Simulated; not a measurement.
# PbF3Rb, a composed functional: a self-consistent calculation at fixed positions

Program: an electronic-structure code (development build), plane waves with its own PAW datasets. The cell is a known structure type with other elements put in, then strained and with its atoms displaced. It was generated, and needn't be a real material.

## Input

Lengths are in Å, energies in eV and positions fractional. Keys for the starting density, mixing and convergence are left out.

```yaml
crystal:
  lattice:
    - [4.822324, 0.03397, -0.007052]
    - [0.03397, 4.828436, 0.024889]
    - [-0.007052, 0.024889, 4.758299]
  atoms:
    - { symbol: Pb, position: [0.980694, 0.990801, 0.996491] }
    - { symbol: F, position: [0.509211, 0.009075, 0.039276] }
    - { symbol: F, position: [0.976293, 0.491787, 0.001108] }
    - { symbol: F, position: [0.976315, 0.997609, 0.491341] }
    - { symbol: Rb, position: [0.543212, 0.427894, 0.511045] }
kpoints:
  mp_grid: { grid: [4, 4, 4], shift: [0.0, 0.0, 0.0] }
magnetization:
  spin_polarized: false
scf:
  occupations: { method: fermi_dirac }
  lower_state_search: "off"
hamiltonian:
  pseudopotentials: { kind: paw }
  xc: { exchange: { pbe: 0.54, rpbe: 0.46 }, correlation: lyp }
basis:
  ecutwfc: 420
```

## Result

- Free energy: -17603.4073 eV per cell, -3520.6815 eV per atom (its zero depends on the PAW datasets)
- Energy extrapolated to zero smearing: -17603.4073 eV per cell
- Valence electrons: 44
- k-points at the start of the run: 36
- Spin: not polarised

Electrons near each atom are the smooth valence density's integral over a sphere (radii in Å: Pb 1.40, F 0.96, Rb 1.40). The spheres may overlap, only waves up to 11 Å⁻¹ are summed, and the values aren't ionic charges.

| Atom | Electrons |
|---|---|
| Pb 1 | 11.86 |
| F 2 | 6.68 |
| F 3 | 6.67 |
| F 4 | 6.68 |
| Rb 5 | 7.42 |

Long-wave Fourier components of the smooth valence density, as the integral over the cell of the density times exp(-iG·r), in electrons:

| h k l | d, Å | Re | Im |
|---|---|---|---|
| 0 1 0 | 4.828 | 11.3 | -2.78 |
| 1 0 0 | 4.822 | 10.7 | 5.25 |
| 0 0 1 | 4.758 | 10.5 | -1.32 |
| 1 1 0 | 3.436 | 7.24 | 2.82 |
| 0 1 1 | 3.407 | 6.66 | 0.05 |
| 1 0 -1 | 3.392 | 7.17 | -0.95 |
| 1 -1 0 | 3.388 | 5.99 | -2.48 |
| 1 0 1 | 3.382 | 7.20 | 0.99 |
| 0 1 -1 | 3.371 | 6.46 | 3.66 |
| 1 1 1 | 2.793 | -12.3 | 0.67 |
| 1 1 -1 | 2.779 | -12.5 | -2.26 |
| 1 -1 -1 | 2.772 | -11.8 | 0.26 |
| 1 -1 1 | 2.748 | -11.3 | 3.04 |
| 0 2 0 | 2.414 | 21.9 | 3.08 |

This state isn't known to be the ground state.
